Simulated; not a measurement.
# Bi2Br4Cu2Zn2, r2SCAN: a self-consistent calculation at fixed positions

Program: an electronic-structure code (development build), plane waves with its own PAW datasets. The cell is a known structure type with other elements put in, then strained and with its atoms displaced. It was generated, and needn't be a real material.

## Input

Lengths are in Å, energies in eV and positions fractional. Keys for the starting density, mixing and convergence are left out.

```yaml
crystal:
  lattice:
    - [4.04641, -0.094967, -0.130946]
    - [2.176172, -6.393104, -0.092364]
    - [0.283634, -0.036161, -8.671017]
  atoms:
    - { symbol: Bi, position: [0.305319, 0.394577, 0.740336] }
    - { symbol: Bi, position: [0.718044, 0.589408, 0.251629] }
    - { symbol: Br, position: [0.368564, 0.294184, 0.432338] }
    - { symbol: Br, position: [0.663346, 0.724537, 0.939667] }
    - { symbol: Br, position: [0.67334, 0.704484, 0.565257] }
    - { symbol: Br, position: [0.348791, 0.295814, 0.043459] }
    - { symbol: Cu, position: [0.99364, 0.006095, 0.501033] }
    - { symbol: Cu, position: [0.999697, 0.001849, 0.005883] }
    - { symbol: Zn, position: [0.934513, 0.119373, 0.75354] }
    - { symbol: Zn, position: [0.055206, 0.875542, 0.252274] }
kpoints:
  mp_grid: { grid: [5, 3, 2], shift: [0.5, 0.0, 0.5] }
magnetization:
  spin_polarized: false
scf:
  occupations: { method: gaussian, width: 0.0371 }
  lower_state_search: "off"
hamiltonian:
  pseudopotentials: { kind: paw }
  xc: r2scan
basis:
  ecutwfc: 500
```

## Result

- Free energy: -55905.4906 eV per cell, -5590.5491 eV per atom (its zero depends on the PAW datasets)
- Energy extrapolated to zero smearing: -55905.4884 eV per cell
- Valence electrons: 120
- k-points at the start of the run: 15
- Spin: not polarised

Electrons near each atom are the smooth valence density's integral over a sphere (radii in Å: Bi 1.40, Br 1.40, Cu 1.40, Zn 1.40). The spheres may overlap, only waves up to 11 Å⁻¹ are summed, and the values aren't ionic charges.

| Atom | Electrons |
|---|---|
| Bi 1 | 12.86 |
| Bi 2 | 12.79 |
| Br 3 | 6.13 |
| Br 4 | 6.11 |
| Br 5 | 6.09 |
| Br 6 | 6.15 |
| Cu 7 | 18.35 |
| Cu 8 | 18.39 |
| Zn 9 | 11.39 |
| Zn 10 | 11.37 |

Long-wave Fourier components of the smooth valence density, as its integral over the cell times exp(-iG·r), in electrons:

| h k l | d, Å | Re | Im |
|---|---|---|---|
| 0 0 1 | 8.657 | -0.49 | -0.04 |
| 0 1 0 | 6.340 | 24.8 | -1.51 |
| 0 1 1 | 5.130 | 21.7 | 0.98 |
| 0 1 -1 | 5.100 | -19.4 | 0.06 |
| 0 0 2 | 4.329 | 5.24 | -0.95 |
| 1 1 0 | 3.900 | 32.3 | 2.12 |
| 1 0 0 | 3.795 | 35.0 | 2.38 |
| 1 1 1 | 3.645 | -6.93 | -1.15 |
| 0 1 2 | 3.585 | 30.5 | -0.57 |
| 0 1 -2 | 3.565 | 30.1 | -0.54 |
| 1 0 1 | 3.554 | 6.69 | -2.30 |
| 1 1 -1 | 3.473 | 5.92 | -0.24 |
| 1 0 -1 | 3.403 | -5.88 | 1.23 |
| 0 2 0 | 3.170 | 25.1 | -0.25 |

This state isn't known to be the ground state.
